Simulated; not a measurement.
# Rb2MoNaF6, PBE: a self-consistent calculation at fixed positions

Program: an electronic-structure code (development build), plane waves with its own PAW datasets. The cell is strained, with displaced atoms. It was generated, and needn't be a real material.

## Input

Lengths are in Å, energies in eV and positions fractional. Keys for the starting density, mixing and convergence are left out.

```yaml
crystal:
  lattice:
    - [0.202895, 3.970196, 4.103626]
    - [4.313183, -0.055534, 4.362055]
    - [4.3682, 4.283642, -0.110551]
  atoms:
    - { symbol: Rb, position: [0.267206, 0.228158, 0.245253] }
    - { symbol: Rb, position: [0.745873, 0.72771, 0.79347] }
    - { symbol: Mo, position: [0.999122, 0.973108, 0.97784] }
    - { symbol: Na, position: [0.466425, 0.540287, 0.480075] }
    - { symbol: F, position: [0.717851, 0.267243, 0.229445] }
    - { symbol: F, position: [0.250927, 0.766962, 0.241732] }
    - { symbol: F, position: [0.251324, 0.756849, 0.776465] }
    - { symbol: F, position: [0.756241, 0.24881, 0.734541] }
    - { symbol: F, position: [0.260345, 0.257463, 0.74966] }
    - { symbol: F, position: [0.767011, 0.773795, 0.217552] }
kpoints:
  mp_grid: { grid: [4, 4, 4], shift: [0.0, 0.0, 0.5] }
magnetization:
  spin_polarized: false
scf:
  occupations: { method: fermi_dirac }
  lower_state_search: "off"
hamiltonian:
  pseudopotentials: { kind: paw }
  xc: pbe
basis:
  ecutwfc: 420
```

## Result

- Free energy: -17833.3047 eV per cell, -1783.3305 eV per atom (its zero depends on the PAW datasets)
- Energy extrapolated to zero smearing: -17833.1108 eV per cell
- Valence electrons: 83
- k-points at the start of the run: 32
- Spin: not polarised

Electrons near each atom are the smooth valence density's integral over a sphere (radii in Å: Rb 1.40, Mo 1.40, Na 1.40, F 0.96). The spheres may overlap, only waves up to 11 Å⁻¹ are summed, and the values aren't ionic charges.

| Atom | Electrons |
|---|---|
| Rb 1 | 7.49 |
| Rb 2 | 7.50 |
| Mo 3 | 13.33 |
| Na 4 | 8.87 |
| F 5 | 6.69 |
| F 6 | 6.74 |
| F 7 | 6.85 |
| F 8 | 6.72 |
| F 9 | 6.69 |
| F 10 | 6.80 |

Long-wave Fourier components of the smooth valence density, as its integral over the cell times exp(-iG·r), in electrons:

| h k l | d, Å | Re | Im |
|---|---|---|---|
| 0 0 1 | 5.064 | 7.93 | 0.33 |
| 0 1 0 | 4.969 | 4.06 | 3.44 |
| 1 1 1 | 4.886 | 2.99 | 2.43 |
| 1 0 0 | 4.580 | 1.18 | -1.65 |
| 1 1 0 | 4.273 | 18.4 | 1.96 |
| 0 1 1 | 4.231 | 18.1 | 3.43 |
| 1 0 1 | 4.137 | 17.4 | 6.26 |
| 0 1 -1 | 3.114 | 11.6 | 2.96 |
| 1 2 1 | 3.067 | 11.3 | 5.78 |
| 1 1 2 | 3.057 | 11.4 | 3.16 |
| 1 0 -1 | 2.950 | 11.5 | -0.08 |
| 1 -1 0 | 2.868 | 10.4 | -1.66 |
| 2 1 1 | 2.848 | 9.68 | 6.72 |
| 1 2 0 | 2.646 | 0.95 | 4.48 |

This state isn't known to be the ground state.
